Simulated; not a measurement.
# HfF6Rb2, a composed functional: a self-consistent calculation at fixed positions

Program: an electronic-structure code (development build), plane waves with its own PAW datasets. The cell is strained, with displaced atoms. It was generated, and needn't be a real material.

## Input

Lengths are in Å, energies in eV and positions fractional. Keys for the starting density, mixing and convergence are left out.

```yaml
crystal:
  lattice:
    - [6.184281, -0.026317, 0.030632]
    - [-3.114931, 5.069871, -0.048235]
    - [0.024045, -0.029838, 4.862637]
  atoms:
    - { symbol: Hf, position: [0.994535, 0.988939, 0.001387] }
    - { symbol: F, position: [0.177383, 0.84037, 0.19841] }
    - { symbol: F, position: [0.166895, 0.335483, 0.208175] }
    - { symbol: F, position: [0.665646, 0.817996, 0.192875] }
    - { symbol: F, position: [0.824128, 0.164646, 0.798394] }
    - { symbol: F, position: [0.331406, 0.158777, 0.796892] }
    - { symbol: F, position: [0.838536, 0.669157, 0.806681] }
    - { symbol: Rb, position: [0.325418, 0.665909, 0.687863] }
    - { symbol: Rb, position: [0.673112, 0.331691, 0.302838] }
kpoints:
  mp_grid: { grid: [4, 4, 4], shift: [0.5, 0.0, 0.0] }
magnetization:
  spin_polarized: false
scf:
  occupations: { method: fermi_dirac }
  lower_state_search: "off"
hamiltonian:
  pseudopotentials: { kind: paw }
  xc: { exchange: { b88: 0.15, slater: 0.85 }, correlation: lyp }
basis:
  ecutwfc: 420
```

## Result

- Free energy: -26486.8238 eV per cell, -2942.9804 eV per atom (its zero depends on the PAW datasets)
- Energy extrapolated to zero smearing: -26486.8238 eV per cell
- Valence electrons: 86
- k-points at the start of the run: 32
- Spin: not polarised

Electrons near each atom are the smooth valence density's integral over a sphere (radii in Å: Hf 1.40, F 0.96, Rb 1.40). The spheres may overlap, only waves up to 11 Å⁻¹ are summed, and the values aren't ionic charges.

| Atom | Electrons |
|---|---|
| Hf 1 | 24.77 |
| F 2 | 6.69 |
| F 3 | 6.69 |
| F 4 | 6.71 |
| F 5 | 6.67 |
| F 6 | 6.68 |
| F 7 | 6.76 |
| Rb 8 | 7.43 |
| Rb 9 | 7.43 |

Long-wave Fourier components of the smooth valence density, as its integral over the cell times exp(-iG·r), in electrons:

| h k l | d, Å | Re | Im |
|---|---|---|---|
| 1 -1 0 | 5.296 | 21.0 | -1.25 |
| 1 0 0 | 5.255 | 21.8 | 0.48 |
| 0 1 0 | 5.056 | 21.8 | 1.84 |
| 0 0 1 | 4.862 | 29.1 | -0.33 |
| 1 -1 1 | 3.609 | 24.8 | -2.20 |
| 1 0 1 | 3.572 | 20.6 | 1.59 |
| 1 0 -1 | 3.566 | 23.9 | 1.44 |
| 1 -1 -1 | 3.555 | 20.8 | -0.42 |
| 0 1 -1 | 3.527 | 21.0 | 1.36 |
| 0 1 1 | 3.483 | 24.0 | 2.80 |
| 2 -1 0 | 3.092 | 15.1 | 0.32 |
| 1 -2 0 | 2.970 | 14.3 | -3.80 |
| 1 1 0 | 2.949 | 14.3 | 1.10 |
| 2 -2 0 | 2.648 | -1.45 | -0.60 |

This state isn't known to be the ground state.
